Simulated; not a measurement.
# Ni2VSn, PBE: a self-consistent calculation at fixed positions

Program: an electronic-structure code (development build), plane waves with its own PAW datasets. The cell is a known structure type with other elements put in, at an estimated volume. It was generated, and needn't be a real material.

## Input

Lengths are in Å, energies in eV and positions fractional. Keys for the starting density, mixing and convergence are left out.

```yaml
crystal:
  lattice:
    - [0.0, 3.006147, 3.006147]
    - [3.006147, 0.0, 3.006147]
    - [3.006147, 3.006147, 0.0]
  atoms:
    - { symbol: Ni, position: [0.25, 0.25, 0.25] }
    - { symbol: Ni, position: [0.75, 0.75, 0.75] }
    - { symbol: V, position: [0.5, 0.5, 0.5] }
    - { symbol: Sn, position: [0.0, 0.0, 0.0] }
kpoints:
  mp_grid: { grid: [5, 5, 5], shift: [0.0, 0.0, 0.0] }
magnetization:
  spin_polarized: false
scf:
  occupations: { method: fermi_dirac }
  lower_state_search: "off"
hamiltonian:
  pseudopotentials: { kind: paw }
  xc: pbe
basis:
  ecutwfc: 420
```

## Result

- Free energy: -20616.5360 eV per cell, -5154.1340 eV per atom (its zero depends on the PAW datasets)
- Energy extrapolated to zero smearing: -20616.4537 eV per cell
- Valence electrons: 63
- k-points at the start of the run: 10
- Spin: not polarised

Electrons near each atom are the smooth valence density's integral over a sphere (radii in Å: Ni 1.38, V 1.40, Sn 1.40). The spheres may overlap, only waves up to 11 Å⁻¹ are summed, and the values aren't ionic charges.

| Atom | Electrons |
|---|---|
| Ni 1 | 17.92 |
| Ni 2 | 17.92 |
| V 3 | 12.27 |
| Sn 4 | 12.67 |

Long-wave Fourier components of the smooth valence density, as its integral over the cell times exp(-iG·r), in electrons:

| h k l | d, Å | Re | Im |
|---|---|---|---|
| 0 0 1 | 3.471 | -0.02 | 0.00 |
| 0 1 0 | 3.471 | -0.02 | 0.00 |
| 1 0 0 | 3.471 | -0.02 | 0.00 |
| 1 1 1 | 3.471 | -0.02 | 0.00 |
| 0 1 1 | 3.006 | -10.8 | 0.00 |
| 1 0 1 | 3.006 | -10.8 | 0.00 |
| 1 1 0 | 3.006 | -10.8 | 0.00 |
| 0 1 -1 | 2.126 | 33.7 | 0.00 |
| 1 0 -1 | 2.126 | 33.7 | 0.00 |
| 1 1 2 | 2.126 | 33.7 | 0.00 |
| 1 2 1 | 2.126 | 33.7 | 0.00 |
| 1 -1 0 | 2.126 | 33.7 | 0.00 |
| 2 1 1 | 2.126 | 33.7 | 0.00 |
| 0 1 2 | 1.813 | -0.48 | 0.00 |

This state isn't known to be the ground state.
